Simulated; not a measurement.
# PbCePd, PBE: a self-consistent calculation at fixed positions

Program: an electronic-structure code (development build), plane waves with its own PAW datasets. The system is an isolated atom, molecule or cluster in a periodic box.

## Input

Lengths are in Å, energies in eV and positions fractional. Keys for the starting density, mixing and convergence are left out.

```yaml
crystal:
  lattice:
    - [15.372392, 0.0, 0.0]
    - [0.0, 15.372392, 0.0]
    - [0.0, 0.0, 15.372392]
  atoms:
    - { symbol: Pb, position: [0.5, 0.5, 0.5] }
    - { symbol: Ce, position: [0.589427501, 0.662765113, 0.37673764] }
    - { symbol: Pd, position: [0.689648846, 0.562543768, 0.5] }
kpoints:
  mp_grid: { grid: [1, 1, 1], shift: [0.0, 0.0, 0.0] }
magnetization:
  spin_polarized: false
scf:
  occupations: { method: cold, width: 0.0329 }
  lower_state_search: "off"
hamiltonian:
  pseudopotentials: { kind: paw }
  xc: pbe
basis:
  ecutwfc: 420
```

## Result

- Free energy: -25448.9614 eV per cell, -8482.9871 eV per atom (its zero depends on the PAW datasets)
- Energy extrapolated to zero smearing: -25448.9525 eV per cell
- Valence electrons: 44
- k-points at the start of the run: 1
- Spin: not polarised

Electrons near each atom are the smooth valence density's integral over a sphere (radii in Å: Pb 1.40, Ce 1.40, Pd 1.40). The spheres may overlap, only waves up to 11 Å⁻¹ are summed, and the values aren't ionic charges.

| Atom | Electrons |
|---|---|
| Pb 1 | 11.89 |
| Ce 2 | 9.28 |
| Pd 3 | 17.03 |

Long-wave Fourier components of the smooth valence density, as its integral over the cell times exp(-iG·r), in electrons:

| h k l | d, Å | Re | Im |
|---|---|---|---|
| 0 0 1 | 15.372 | -39.6 | -7.79 |
| 0 1 0 | 15.372 | -36.1 | 16.3 |
| 1 0 0 | 15.372 | -29.8 | 22.5 |
| 0 1 1 | 10.870 | 39.9 | -9.33 |
| 0 1 -1 | 10.870 | 27.2 | -17.2 |
| 1 0 1 | 10.870 | 30.3 | -14.1 |
| 1 0 -1 | 10.870 | 22.3 | -26.7 |
| 1 1 0 | 10.870 | 13.0 | -28.2 |
| 1 -1 0 | 10.870 | 35.2 | -7.83 |
| 1 1 1 | 8.875 | -19.8 | 24.6 |
| 1 1 -1 | 8.875 | -5.61 | 24.6 |
| 1 -1 1 | 8.875 | -28.4 | 2.64 |
| 1 -1 -1 | 8.875 | -34.7 | 15.5 |
| 0 0 2 | 7.686 | 29.7 | 10.0 |

This state isn't known to be the ground state.
